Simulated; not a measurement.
# NiS6Pt, PBEsol with spin-orbit coupling: a self-consistent calculation at fixed positions

Program: an electronic-structure code (development build), plane waves with its own PAW datasets. The cell is a known structure type with other elements put in, at an estimated volume. It was generated, and needn't be a real material.

## Input

Lengths are in Å, energies in eV and positions fractional. Keys for the starting density, mixing and convergence are left out.

```yaml
crystal:
  lattice:
    - [5.92509279, 0.0, 0.0]
    - [-2.9625464, 5.13128589, 0.0]
    - [-2.9625464, 1.71042863, 5.48041027]
  atoms:
    - { symbol: Ni, position: [0.5, 0.5, 0.5], spin: 2, spin_axis: [-0.45857, 0.26475, 0.8483] }
    - { symbol: S, position: [0.242, 0.118, 0.751] }
    - { symbol: S, position: [0.882, 0.373, 0.751] }
    - { symbol: S, position: [0.627, 0.758, 0.751] }
    - { symbol: S, position: [0.758, 0.882, 0.249] }
    - { symbol: S, position: [0.118, 0.627, 0.249] }
    - { symbol: S, position: [0.373, 0.242, 0.249] }
    - { symbol: Pt, position: [0.0, 0.0, 0.0] }
kpoints:
  mp_grid: { grid: [4, 4, 4], shift: [0.0, 0.0, 0.0] }
magnetization:
  noncollinear: true
  spin_orbit: true
scf:
  occupations: { method: fermi_dirac }
hamiltonian:
  pseudopotentials: { kind: paw_fr }
  xc: pbesol
basis:
  ecutwfc: 420
```

## Result

- Free energy: -23528.9909 eV per cell, -2941.1239 eV per atom (its zero depends on the PAW datasets)
- Energy extrapolated to zero smearing: -23528.8527 eV per cell
- Valence electrons: 72
- k-points at the start of the run: 36
- Spin: spinor wavefunctions, with every site's spin moment under 0.01 μB

Electrons near each atom are the smooth valence density's integral over a sphere (radii in Å: Ni 1.38, S 1.32, Pt 1.40). The spheres may overlap, only waves up to 11 Å⁻¹ are summed, and the values aren't ionic charges.

| Atom | Electrons |
|---|---|
| Ni 1 | 17.77 |
| S 2 | 5.15 |
| S 3 | 5.15 |
| S 4 | 5.15 |
| S 5 | 5.15 |
| S 6 | 5.15 |
| S 7 | 5.15 |
| Pt 8 | 17.57 |

Long-wave Fourier components of the smooth valence density, as its integral over the cell times exp(-iG·r), in electrons:

| h k l | d, Å | Re | Im |
|---|---|---|---|
| 0 0 1 | 5.480 | -0.99 | 0.00 |
| 0 1 0 | 4.898 | -0.64 | 0.00 |
| 1 -1 -1 | 4.898 | -0.64 | 0.00 |
| 1 0 0 | 4.898 | -0.64 | 0.00 |
| 0 1 1 | 4.353 | 32.2 | 0.00 |
| 1 -1 0 | 4.353 | 32.2 | 0.00 |
| 1 0 -1 | 4.353 | 32.2 | 0.00 |
| 0 1 -1 | 3.208 | 23.1 | 0.00 |
| 1 -1 -2 | 3.208 | 23.1 | 0.00 |
| 1 0 1 | 3.208 | 23.1 | 0.00 |
| 1 -2 -1 | 2.962 | 17.1 | 0.00 |
| 1 1 0 | 2.962 | 17.1 | 0.00 |
| 2 -1 -1 | 2.962 | 17.1 | 0.00 |
| 0 1 2 | 2.769 | -3.44 | 0.00 |

This state isn't known to be the ground state.
